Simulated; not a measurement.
# Cl4Sb4Mn2, LDA: a self-consistent calculation at fixed positions

Program: an electronic-structure code (development build), plane waves with its own PAW datasets. The cell is a known structure type with other elements put in, then strained and with its atoms displaced. It was generated, and needn't be a real material.

## Input

Lengths are in Å, energies in eV and positions fractional. Keys for the starting density, mixing and convergence are left out.

```yaml
crystal:
  lattice:
    - [6.768981, -0.272208, -0.091257]
    - [-3.624989, 5.741605, 0.18377]
    - [-2.988248, 2.023496, 6.522681]
  atoms:
    - { symbol: Cl, position: [0.573578, 0.347512, 0.191237] }
    - { symbol: Cl, position: [0.402712, 0.620037, 0.808932] }
    - { symbol: Sb, position: [0.903529, 0.108488, 0.683569] }
    - { symbol: Sb, position: [0.077881, 0.895206, 0.331636] }
    - { symbol: Cl, position: [0.151785, 0.491956, 0.235099] }
    - { symbol: Cl, position: [0.842739, 0.489751, 0.780336] }
    - { symbol: Sb, position: [0.260993, 0.055497, 0.843005] }
    - { symbol: Sb, position: [0.734567, 0.969005, 0.142346] }
    - { symbol: Mn, position: [0.140478, 0.264827, 0.996814] }
    - { symbol: Mn, position: [0.862679, 0.736662, 0.995051] }
kpoints:
  mp_grid: { grid: [4, 4, 3], shift: [0.5, 0.5, 0.5] }
magnetization:
  spin_polarized: false
scf:
  occupations: { method: methfessel_paxton, width: 0.0334 }
  lower_state_search: "off"
hamiltonian:
  pseudopotentials: { kind: paw }
  xc: lda
basis:
  ecutwfc: 420
```

## Result

- Free energy: -37200.0994 eV per cell, -3720.0099 eV per atom (its zero depends on the PAW datasets)
- Energy extrapolated to zero smearing: -37200.0995 eV per cell
- Valence electrons: 118
- k-points at the start of the run: 24
- Spin: not polarised

Electrons near each atom are the smooth valence density's integral over a sphere (radii in Å: Cl 1.28, Sb 1.40, Mn 1.40). The spheres may overlap, only waves up to 11 Å⁻¹ are summed, and the values aren't ionic charges.

| Atom | Electrons |
|---|---|
| Cl 1 | 6.17 |
| Cl 2 | 6.22 |
| Sb 3 | 13.41 |
| Sb 4 | 13.33 |
| Cl 5 | 6.09 |
| Cl 6 | 6.10 |
| Sb 7 | 13.28 |
| Sb 8 | 13.26 |
| Mn 9 | 14.73 |
| Mn 10 | 14.50 |

Long-wave Fourier components of the smooth valence density, as its integral over the cell times exp(-iG·r), in electrons:

| h k l | d, Å | Re | Im |
|---|---|---|---|
| 0 0 1 | 6.434 | 37.0 | 1.87 |
| 1 -1 -1 | 5.667 | 19.6 | 0.27 |
| 1 0 0 | 5.445 | 32.8 | 0.39 |
| 0 1 0 | 5.328 | 22.1 | -3.42 |
| 1 -1 0 | 5.190 | 27.0 | 1.13 |
| 0 1 1 | 4.901 | 9.76 | -1.92 |
| 1 0 -1 | 4.689 | -0.32 | 0.25 |
| 1 0 1 | 3.772 | 7.98 | 1.32 |
| 1 -1 -2 | 3.689 | -16.2 | -4.12 |
| 0 1 -1 | 3.601 | -10.2 | -1.22 |
| 1 -2 -1 | 3.385 | -3.44 | 1.99 |
| 2 -1 -1 | 3.369 | 14.4 | 1.12 |
| 1 -1 1 | 3.307 | 12.8 | 1.95 |
| 0 1 2 | 3.221 | -13.6 | 1.52 |

This state isn't known to be the ground state.
